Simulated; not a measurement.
# Hf2B2Te2, r2SCAN: a self-consistent calculation at fixed positions

Program: an electronic-structure code (development build), plane waves with its own PAW datasets. The cell is a known structure type with other elements put in, at an estimated volume. It was generated, and needn't be a real material.

## Input

Lengths are in Å, energies in eV and positions fractional. Keys for the starting density, mixing and convergence are left out.

```yaml
crystal:
  lattice:
    - [3.48083, 0.0, 0.0]
    - [0.0, 3.48083, 0.0]
    - [0.0, 0.0, 9.228467]
  atoms:
    - { symbol: Hf, position: [0.0, 0.5, 0.217] }
    - { symbol: Hf, position: [0.5, 0.0, 0.783] }
    - { symbol: B, position: [0.0, 0.0, 0.0] }
    - { symbol: B, position: [0.5, 0.5, 0.0] }
    - { symbol: Te, position: [0.0, 0.5, 0.645] }
    - { symbol: Te, position: [0.5, 0.0, 0.355] }
kpoints:
  mp_grid: { grid: [5, 5, 2], shift: [0.5, 0.5, 0.0] }
magnetization:
  spin_polarized: false
scf:
  occupations: { method: fermi_dirac }
  lower_state_search: "off"
hamiltonian:
  pseudopotentials: { kind: paw }
  xc: r2scan
basis:
  ecutwfc: 500
```

## Result

- Free energy: -45768.6713 eV per cell, -7628.1119 eV per atom (its zero depends on the PAW datasets)
- Energy extrapolated to zero smearing: -45768.6339 eV per cell
- Valence electrons: 90
- k-points at the start of the run: 12
- Spin: not polarised

Electrons near each atom are the smooth valence density's integral over a sphere (radii in Å: Hf 1.40, B 1.15, Te 1.40). The spheres may overlap, only waves up to 11 Å⁻¹ are summed, and the values aren't ionic charges.

| Atom | Electrons |
|---|---|
| Hf 1 | 24.07 |
| Hf 2 | 24.07 |
| B 3 | 2.36 |
| B 4 | 2.36 |
| Te 5 | 14.45 |
| Te 6 | 14.45 |

Long-wave Fourier components of the smooth valence density, as its integral over the cell times exp(-iG·r), in electrons:

| h k l | d, Å | Re | Im |
|---|---|---|---|
| 0 0 1 | 9.229 | -2.61 | 0.00 |
| 0 0 2 | 4.614 | -41.2 | 0.00 |
| 0 1 1 | 3.257 | 0.00 | 19.7 |
| 0 1 -1 | 3.257 | 0.00 | -19.7 |
| 1 0 1 | 3.257 | 0.00 | -19.7 |
| 1 0 -1 | 3.257 | 0.00 | 19.7 |
| 0 0 3 | 3.076 | -0.46 | 0.00 |
| 0 1 2 | 2.779 | 0.00 | 30.3 |
| 0 1 -2 | 2.779 | 0.00 | -30.3 |
| 1 0 2 | 2.779 | 0.00 | -30.3 |
| 1 0 -2 | 2.779 | 0.00 | 30.3 |
| 1 1 0 | 2.461 | -43.5 | 0.00 |
| 1 -1 0 | 2.461 | -43.5 | 0.00 |
| 1 1 1 | 2.378 | 4.71 | 0.00 |

This state isn't known to be the ground state.
